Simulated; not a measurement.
# Pr2B2O6, PBEsol: a self-consistent calculation at fixed positions

Program: an electronic-structure code (development build), plane waves with its own PAW datasets. The cell is a slab in vacuum. It was generated, and needn't be a real material.

## Input

Lengths are in Å, energies in eV and positions fractional. Keys for the starting density, mixing and convergence are left out.

```yaml
crystal:
  lattice:
    - [5.097524, 0.0, 0.0]
    - [2.462891, -4.330606, 0.0]
    - [0.0, 0.0, 21.2608165]
  atoms:
    - { symbol: Pr, position: [0.590885, 0.727325, 0.6002035] }
    - { symbol: Pr, position: [0.308665, 0.391302, 0.47299078] }
    - { symbol: B, position: [0.919552, 0.101648, 0.53194969] }
    - { symbol: B, position: [0.694971, 0.712842, 0.3998385] }
    - { symbol: O, position: [0.957732, 0.341642, 0.53759567] }
    - { symbol: O, position: [0.257114, 0.773408, 0.52962974] }
    - { symbol: O, position: [0.670753, 0.077277, 0.53611117] }
    - { symbol: O, position: [0.673849, 0.445036, 0.3997965] }
    - { symbol: O, position: [0.416923, 0.0022, 0.40064113] }
    - { symbol: O, position: [0.982958, 0.714294, 0.40020667] }
kpoints:
  mp_grid: { grid: [4, 4, 1], shift: [0.0, 0.0, 0.0] }
magnetization:
  spin_polarized: false
scf:
  occupations: { method: cold, width: 0.0308 }
  lower_state_search: "off"
hamiltonian:
  pseudopotentials: { kind: paw }
  xc: pbesol
efield:
  axis: 3
  dipole_correction: true
  amplitude: 0.044
basis:
  ecutwfc: 420
```

## Result

- Free energy: -17358.2236 eV per cell, -1735.8224 eV per atom (its zero depends on the PAW datasets)
- Energy extrapolated to zero smearing: -17358.2241 eV per cell
- Valence electrons: 68
- k-points at the start of the run: 10
- Spin: not polarised

Electrons near each atom are the smooth valence density's integral over a sphere (radii in Å: Pr 1.40, B 1.15, O 0.95). The spheres may overlap, only waves up to 11 Å⁻¹ are summed, and the values aren't ionic charges.

| Atom | Electrons |
|---|---|
| Pr 1 | 10.49 |
| Pr 2 | 10.57 |
| B 3 | 4.95 |
| B 4 | 4.66 |
| O 5 | 5.92 |
| O 6 | 5.73 |
| O 7 | 5.92 |
| O 8 | 5.67 |
| O 9 | 5.65 |
| O 10 | 5.64 |

Long-wave Fourier components of the smooth valence density, as its integral over the cell times exp(-iG·r), in electrons:

| h k l | d, Å | Re | Im |
|---|---|---|---|
| 0 0 1 | 21.261 | -60.0 | -2.64 |
| 0 0 2 | 10.630 | 39.7 | 3.77 |
| 0 0 3 | 7.087 | -15.6 | -2.08 |
| 0 0 4 | 5.315 | -3.38 | -2.66 |
| 1 0 0 | 4.431 | -8.43 | 2.59 |
| 1 1 0 | 4.355 | -4.52 | -2.75 |
| 1 0 1 | 4.338 | 4.71 | -2.23 |
| 1 0 -1 | 4.338 | 8.59 | 0.28 |
| 0 1 0 | 4.331 | -4.82 | 5.15 |
| 1 1 1 | 4.266 | 7.73 | 2.65 |
| 1 1 -1 | 4.266 | -1.40 | -0.55 |
| 0 0 5 | 4.252 | 12.2 | 9.08 |
| 0 1 1 | 4.244 | 2.41 | -0.95 |
| 0 1 -1 | 4.244 | 6.11 | -4.80 |

This state isn't known to be the ground state.
